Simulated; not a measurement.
# Rh2Sn2, r2SCAN: a self-consistent calculation at fixed positions

Program: an electronic-structure code (development build), plane waves with its own PAW datasets. The cell is a known structure type with other elements put in, at an estimated volume. It was generated, and needn't be a real material.

## Input

Lengths are in Å, energies in eV and positions fractional. Keys for the starting density, mixing and convergence are left out.

```yaml
crystal:
  lattice:
    - [1.978108, 3.426182, 0.0]
    - [-1.978108, 3.426182, 0.0]
    - [0.0, 0.0, 5.596355]
  atoms:
    - { symbol: Rh, position: [0.0, 0.0, 0.0] }
    - { symbol: Rh, position: [0.0, 0.0, 0.5] }
    - { symbol: Sn, position: [0.3333, 0.3334, 0.25] }
    - { symbol: Sn, position: [0.6666, 0.6667, 0.75] }
kpoints:
  mp_grid: { grid: [5, 5, 3], shift: [0.0, 0.0, 0.5] }
magnetization:
  spin_polarized: false
scf:
  occupations: { method: gaussian, width: 0.0171 }
  lower_state_search: "off"
hamiltonian:
  pseudopotentials: { kind: paw }
  xc: r2scan
basis:
  ecutwfc: 500
```

## Result

- Free energy: -24909.7214 eV per cell, -6227.4304 eV per atom (its zero depends on the PAW datasets)
- Energy extrapolated to zero smearing: -24909.7208 eV per cell
- Valence electrons: 62
- k-points at the start of the run: 18
- Spin: not polarised

Electrons near each atom are the smooth valence density's integral over a sphere (radii in Å: Rh 1.40, Sn 1.40). The spheres may overlap, only waves up to 11 Å⁻¹ are summed, and the values aren't ionic charges.

| Atom | Electrons |
|---|---|
| Rh 1 | 16.48 |
| Rh 2 | 16.48 |
| Sn 3 | 12.40 |
| Sn 4 | 12.40 |

Long-wave Fourier components of the smooth valence density, as the integral over the cell of the density times exp(-iG·r), in electrons:

| h k l | d, Å | Re | Im |
|---|---|---|---|
| 0 1 0 | 3.426 | 14.8 | 0.00 |
| 1 0 0 | 3.426 | 14.8 | 0.00 |
| 1 1 0 | 3.426 | 14.8 | 0.00 |
| 0 1 1 | 2.922 | -13.7 | 0.00 |
| 0 1 -1 | 2.922 | 13.7 | 0.00 |
| 1 0 1 | 2.922 | -13.7 | 0.00 |
| 1 0 -1 | 2.922 | 13.7 | 0.00 |
| 1 1 1 | 2.922 | 13.7 | 0.00 |
| 1 1 -1 | 2.922 | -13.7 | 0.00 |
| 0 0 2 | 2.798 | 4.84 | 0.00 |
| 0 1 2 | 2.167 | 20.8 | 0.00 |
| 0 1 -2 | 2.167 | 20.8 | 0.00 |
| 1 0 2 | 2.167 | 20.8 | 0.00 |
| 1 0 -2 | 2.167 | 20.8 | 0.00 |

This state isn't known to be the ground state.
